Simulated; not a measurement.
# ClHoO4Bi2, a composed functional: a self-consistent calculation at fixed positions

Program: an electronic-structure code (development build), plane waves with its own PAW datasets. The cell is a crystal's, with a point defect. It was generated, and needn't be a real material. It carries a charge of +1 e.

## Input

Lengths are in Å, energies in eV and positions fractional. Keys for the starting density, mixing and convergence are left out.

```yaml
crystal:
  lattice:
    - [3.894974, 0.023506, 0.008363]
    - [0.023506, 3.723305, 0.05726]
    - [0.019372, 0.132636, 9.058009]
  atoms:
    - { symbol: Cl, position: [0.988545, 0.030557, 0.490636] }
    - { symbol: Ho, position: [0.948131, 0.916833, 0.009492] }
    - { symbol: O, position: [0.440872, 0.979902, 0.85735] }
    - { symbol: O, position: [0.003962, 0.54774, 0.820711] }
    - { symbol: O, position: [0.463711, 0.969819, 0.156353] }
    - { symbol: O, position: [0.007906, 0.500631, 0.144089] }
    - { symbol: Bi, position: [0.46476, 0.524347, 0.69711] }
    - { symbol: Bi, position: [0.440053, 0.470632, 0.292714] }
kpoints:
  mp_grid: { grid: [5, 5, 2], shift: [0.0, 0.0, 0.0] }
magnetization:
  spin_polarized: false
scf:
  occupations: { method: methfessel_paxton, width: 0.0602 }
  lower_state_search: standard
hamiltonian:
  pseudopotentials: { kind: paw }
  xc: { exchange: r2scan, correlation: pbe }
total_charge: 1
basis:
  ecutwfc: 500
```

## Result

- Free energy: -39517.5692 eV per cell, -4939.6962 eV per atom (its zero depends on the PAW datasets)
- Energy extrapolated to zero smearing: -39517.5676 eV per cell
- Valence electrons: 81
- k-points at the start of the run: 26
- Spin: not polarised

Electrons near each atom are the smooth valence density's integral over a sphere (radii in Å: Cl 1.28, Ho 1.40, O 0.95, Bi 1.40). The spheres may overlap, only waves up to 11 Å⁻¹ are summed, and the values aren't ionic charges.

| Atom | Electrons |
|---|---|
| Cl 1 | 6.19 |
| Ho 2 | 18.97 |
| O 3 | 5.60 |
| O 4 | 5.66 |
| O 5 | 5.69 |
| O 6 | 5.77 |
| Bi 7 | 12.55 |
| Bi 8 | 12.58 |

Long-wave Fourier components of the smooth valence density, as the integral over the cell of the density times exp(-iG·r), in electrons:

| h k l | d, Å | Re | Im |
|---|---|---|---|
| 0 0 1 | 9.055 | 18.1 | -1.41 |
| 0 0 2 | 4.527 | -3.86 | -3.26 |
| 1 0 0 | 3.895 | 1.35 | -3.78 |
| 0 1 0 | 3.722 | -0.90 | 9.53 |
| 1 0 1 | 3.583 | 14.0 | 3.72 |
| 1 0 -1 | 3.573 | 15.3 | 4.31 |
| 0 1 1 | 3.479 | 11.1 | 8.18 |
| 0 1 -1 | 3.407 | 17.8 | 11.0 |
| 0 0 3 | 3.018 | 4.95 | -3.69 |
| 1 0 2 | 2.958 | 28.0 | 7.96 |
| 1 0 -2 | 2.947 | 25.1 | 10.0 |
| 0 1 2 | 2.918 | 29.5 | 6.02 |
| 0 1 -2 | 2.834 | 25.6 | 3.64 |
| 1 1 0 | 2.707 | 8.36 | 11.0 |

This state isn't known to be the ground state. Spin polarisation was switched off, and a magnetic state may lie much lower.
